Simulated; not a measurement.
# HgAs2O6, a composed functional: a self-consistent calculation at fixed positions

Program: an electronic-structure code (development build), plane waves with its own PAW datasets. The cell is strained, with displaced atoms. It was generated, and needn't be a real material.

## Input

Lengths are in Å, energies in eV and positions fractional. Keys for the starting density, mixing and convergence are left out.

```yaml
crystal:
  lattice:
    - [4.800818, -0.028509, -0.063736]
    - [-2.425099, 4.25971, 0.027104]
    - [-0.065511, -0.005655, 5.169519]
  atoms:
    - { symbol: Hg, position: [0.977139, 0.95103, 0.016422] }
    - { symbol: As, position: [0.329881, 0.669885, 0.536075] }
    - { symbol: As, position: [0.651447, 0.331354, 0.518099] }
    - { symbol: O, position: [0.389065, 0.025086, 0.308959] }
    - { symbol: O, position: [0.959406, 0.377302, 0.296221] }
    - { symbol: O, position: [0.56828, 0.561625, 0.291825] }
    - { symbol: O, position: [0.985859, 0.633464, 0.742848] }
    - { symbol: O, position: [0.569217, 0.967919, 0.709898] }
    - { symbol: O, position: [0.339776, 0.389316, 0.723699] }
kpoints:
  mp_grid: { grid: [3, 3, 2], shift: [0, 0, 0] }
magnetization:
  spin_polarized: false
scf:
  occupations: { method: fermi_dirac }
hamiltonian:
  pseudopotentials: { kind: paw }
  xc: { exchange: pbe, correlation: pbe, exx: { coeff: 0.337 } }
basis:
  ecutwfc: 420
```

## Result

The hybrid ran on the mesh above. Its free energy and density were then corrected to a 4×4×4 mesh, by adding the change that a PBE run showed between the two meshes.

- Free energy: -26924.3712 eV per cell, -2991.5968 eV per atom (its zero depends on the PAW datasets)
- Valence electrons: 86
- k-points at the start of the run: 10
- Spin: not polarised

Electrons near each atom are the smooth valence density's integral over a sphere (radii in Å: Hg 1.40, As 1.40, O 0.95). The spheres may overlap, only waves up to 11 Å⁻¹ are summed, and the values aren't ionic charges.

| Atom | Electrons |
|---|---|
| Hg 1 | 18.31 |
| As 2 | 16.46 |
| As 3 | 16.04 |
| O 4 | 5.82 |
| O 5 | 5.72 |
| O 6 | 5.78 |
| O 7 | 5.76 |
| O 8 | 6.00 |
| O 9 | 5.85 |

Long-wave Fourier components of the smooth valence density, as the integral over the cell of the density times exp(-iG·r), in electrons:

| h k l | d, Å | Re | Im |
|---|---|---|---|
| 0 0 1 | 5.168 | -15.5 | 2.92 |
| 0 1 0 | 4.245 | -2.46 | 3.79 |
| 1 -1 0 | 4.199 | -1.09 | -4.24 |
| 1 0 0 | 4.157 | -3.14 | -0.18 |
| 1 -1 -1 | 3.294 | 27.1 | 1.38 |
| 0 1 -1 | 3.284 | 26.6 | 7.13 |
| 1 0 -1 | 3.277 | 23.1 | 4.71 |
| 0 1 1 | 3.276 | 18.2 | 2.89 |
| 1 -1 1 | 3.225 | 21.1 | -4.27 |
| 1 0 1 | 3.202 | 28.9 | 0.83 |
| 0 0 2 | 2.584 | 6.22 | -4.73 |
| 1 -2 0 | 2.450 | 14.7 | -3.71 |
| 1 1 0 | 2.425 | 16.3 | 4.64 |
| 2 -1 0 | 2.400 | 18.7 | -1.96 |

This state isn't known to be the ground state.
